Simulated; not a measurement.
# Na2Cr2Se4, PBE: a self-consistent calculation at fixed positions

Program: an electronic-structure code (development build), plane waves with its own PAW datasets. The cell is strained, with displaced atoms. It was generated, and needn't be a real material.

## Input

Lengths are in Å, energies in eV and positions fractional. Keys for the starting density, mixing and convergence are left out.

```yaml
crystal:
  lattice:
    - [5.752451, 3.432453, 0.09492]
    - [-1.898911, 3.400284, -0.024349]
    - [0.098496, -2.260806, 6.710814]
  atoms:
    - { symbol: Na, position: [0.259052, 0.765368, 0.493239] }
    - { symbol: Na, position: [0.756784, 0.230186, 0.526592] }
    - { symbol: Cr, position: [0.994691, 0.041736, 0.973969] }
    - { symbol: Cr, position: [0.474395, 0.518228, 0.975893] }
    - { symbol: Se, position: [0.135284, 0.379472, 0.830358] }
    - { symbol: Se, position: [0.643416, 0.970378, 0.812095] }
    - { symbol: Se, position: [0.34739, 0.122093, 0.158404] }
    - { symbol: Se, position: [0.89086, 0.612018, 0.192635] }
kpoints:
  mp_grid: { grid: [3, 5, 3], shift: [0.0, 0.0, 0.5] }
magnetization:
  spin_polarized: false
scf:
  occupations: { method: fermi_dirac }
  lower_state_search: "off"
hamiltonian:
  pseudopotentials: { kind: paw }
  xc: pbe
basis:
  ecutwfc: 420
```

## Result

- Free energy: -31607.1836 eV per cell, -3950.8979 eV per atom (its zero depends on the PAW datasets)
- Energy extrapolated to zero smearing: -31606.9735 eV per cell
- Valence electrons: 110
- k-points at the start of the run: 23
- Spin: not polarised

Electrons near each atom are the smooth valence density's integral over a sphere (radii in Å: Na 1.40, Cr 1.40, Se 1.40). The spheres may overlap, only waves up to 11 Å⁻¹ are summed, and the values aren't ionic charges.

| Atom | Electrons |
|---|---|
| Na 1 | 8.22 |
| Na 2 | 8.26 |
| Cr 3 | 13.59 |
| Cr 4 | 13.33 |
| Se 5 | 15.33 |
| Se 6 | 15.14 |
| Se 7 | 15.11 |
| Se 8 | 15.01 |

Long-wave Fourier components of the smooth valence density, as the integral over the cell of the density times exp(-iG·r), in electrons:

| h k l | d, Å | Re | Im |
|---|---|---|---|
| 0 0 1 | 6.712 | 34.7 | 5.33 |
| 1 0 0 | 6.635 | 3.55 | -3.79 |
| 1 0 -1 | 5.076 | 4.49 | -2.26 |
| 1 0 1 | 4.427 | -2.73 | -8.12 |
| 0 1 -1 | 3.752 | -7.48 | -11.8 |
| 0 1 0 | 3.725 | 3.95 | -8.30 |
| 1 1 -1 | 3.359 | -3.86 | -5.20 |
| 0 0 2 | 3.356 | 4.27 | 4.24 |
| 2 0 0 | 3.317 | -0.11 | 4.69 |
| 1 -1 0 | 3.266 | 0.16 | 5.46 |
| 1 1 0 | 3.231 | -9.72 | 4.35 |
| 1 -1 1 | 3.181 | -9.79 | 1.93 |
| 1 0 -2 | 3.173 | -3.37 | -6.62 |
| 2 0 -1 | 3.149 | -9.49 | 2.85 |

This state isn't known to be the ground state. Spin polarisation was switched off, and a magnetic state may lie much lower.
